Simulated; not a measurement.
# Er2O2, PBE: a self-consistent calculation at fixed positions

Program: an electronic-structure code (development build), plane waves with its own PAW datasets. The cell is a known structure type with other elements put in, at an estimated volume. It was generated, and needn't be a real material.

## Input

Lengths are in Å, energies in eV and positions fractional. Keys for the starting density, mixing and convergence are left out.

```yaml
crystal:
  lattice:
    - [2.674983, 2.674983, 0.0]
    - [2.674983, -2.674983, 0.0]
    - [0.0, 0.0, -4.779904]
  atoms:
    - { symbol: Er, position: [0.25, 0.75, 0.2345] }
    - { symbol: Er, position: [0.75, 0.25, 0.7655] }
    - { symbol: O, position: [0.25, 0.25, 0.0] }
    - { symbol: O, position: [0.75, 0.75, 0.0] }
kpoints:
  mp_grid: { grid: [5, 5, 4], shift: [0.5, 0.5, 0.5] }
magnetization:
  spin_polarized: false
scf:
  occupations: { method: methfessel_paxton, width: 0.0107 }
  lower_state_search: "off"
hamiltonian:
  pseudopotentials: { kind: paw }
  xc: pbe
basis:
  ecutwfc: 420
```

## Result

- Free energy: -25311.5622 eV per cell, -6327.8906 eV per atom (its zero depends on the PAW datasets)
- Energy extrapolated to zero smearing: -25311.5622 eV per cell
- Valence electrons: 56
- k-points at the start of the run: 12
- Spin: not polarised

Electrons near each atom are the smooth valence density's integral over a sphere (radii in Å: Er 1.40, O 0.95). The spheres may overlap, only waves up to 11 Å⁻¹ are summed, and the values aren't ionic charges.

| Atom | Electrons |
|---|---|
| Er 1 | 20.30 |
| Er 2 | 20.30 |
| O 3 | 5.74 |
| O 4 | 5.74 |

Long-wave Fourier components of the smooth valence density, as its integral over the cell times exp(-iG·r), in electrons:

| h k l | d, Å | Re | Im |
|---|---|---|---|
| 0 0 1 | 4.780 | 14.5 | 0.00 |
| 0 1 1 | 2.966 | 28.9 | 0.00 |
| 0 1 -1 | 2.966 | -28.9 | 0.00 |
| 1 0 1 | 2.966 | -28.9 | 0.00 |
| 1 0 -1 | 2.966 | 28.9 | 0.00 |
| 1 1 0 | 2.675 | 18.5 | 0.00 |
| 1 -1 0 | 2.675 | -18.5 | 0.00 |
| 0 0 2 | 2.390 | -16.7 | 0.00 |
| 1 1 1 | 2.334 | -5.06 | 0.00 |
| 1 1 -1 | 2.334 | -5.06 | 0.00 |
| 1 -1 1 | 2.334 | 5.06 | 0.00 |
| 1 -1 -1 | 2.334 | 5.06 | 0.00 |
| 0 1 2 | 2.021 | 3.81 | 0.00 |
| 0 1 -2 | 2.021 | -3.81 | 0.00 |

This state isn't known to be the ground state.
